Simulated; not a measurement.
# Ga2Zr4, ωPBEh: a self-consistent calculation at fixed positions

Program: an electronic-structure code (development build), plane waves with its own PAW datasets. The cell is strained, with displaced atoms. It was generated, and needn't be a real material.

## Input

Lengths are in Å, energies in eV and positions fractional. Keys for the starting density, mixing and convergence are left out.

```yaml
crystal:
  lattice:
    - [-0.051419, -0.099618, 5.499148]
    - [3.432738, -3.28359, 2.779307]
    - [3.419213, 3.218645, -2.842747]
  atoms:
    - { symbol: Ga, position: [0.230636, 0.986495, 0.028042] }
    - { symbol: Ga, position: [0.773742, 0.986646, 0.022142] }
    - { symbol: Zr, position: [0.695672, 0.468802, 0.791738] }
    - { symbol: Zr, position: [0.139018, 0.176059, 0.488097] }
    - { symbol: Zr, position: [0.313347, 0.493636, 0.162955] }
    - { symbol: Zr, position: [0.854909, 0.820616, 0.490475] }
kpoints:
  mp_grid: { grid: [3, 2, 2], shift: [0, 0, 0] }
magnetization:
  spin_polarized: false
scf:
  occupations: { method: gaussian, width: 0.0121 }
hamiltonian:
  pseudopotentials: { kind: paw }
  xc: wpbeh
basis:
  ecutwfc: 420
```

## Result

The hybrid ran on the mesh above. Its free energy and density were then corrected to a 5×4×4 mesh, by adding the change that a PBE run showed between the two meshes.

- Free energy: -24308.3722 eV per cell, -4051.3954 eV per atom (its zero depends on the PAW datasets)
- Valence electrons: 74
- k-points at the start of the run: 8
- Spin: not polarised

Electrons near each atom are the smooth valence density's integral over a sphere (radii in Å: Ga 1.40, Zr 1.40). The spheres may overlap, only waves up to 11 Å⁻¹ are summed, and the values aren't ionic charges.

| Atom | Electrons |
|---|---|
| Ga 1 | 12.53 |
| Ga 2 | 12.52 |
| Zr 3 | 9.99 |
| Zr 4 | 9.99 |
| Zr 5 | 10.06 |
| Zr 6 | 9.97 |

Long-wave Fourier components of the smooth valence density, as its integral over the cell times exp(-iG·r), in electrons:

| h k l | d, Å | Re | Im |
|---|---|---|---|
| 0 1 0 | 4.724 | 12.4 | -0.14 |
| 0 0 1 | 4.630 | 11.2 | -3.71 |
| 1 0 -1 | 4.327 | 4.67 | -1.09 |
| 1 1 -1 | 4.248 | -0.50 | 1.05 |
| 1 1 0 | 4.247 | 3.02 | 0.66 |
| 1 0 0 | 4.094 | 7.13 | 0.32 |
| 0 1 1 | 3.425 | 9.25 | -3.04 |
| 0 1 -1 | 3.199 | 6.98 | 5.04 |
| 2 1 -1 | 2.748 | 3.53 | -4.57 |
| 1 0 -2 | 2.668 | 17.7 | -2.67 |
| 1 2 0 | 2.665 | -12.6 | -1.10 |
| 1 -1 -1 | 2.663 | -14.5 | 2.92 |
| 1 2 -1 | 2.608 | 17.9 | 0.93 |
| 1 1 -2 | 2.594 | -10.5 | 3.27 |

This state isn't known to be the ground state.
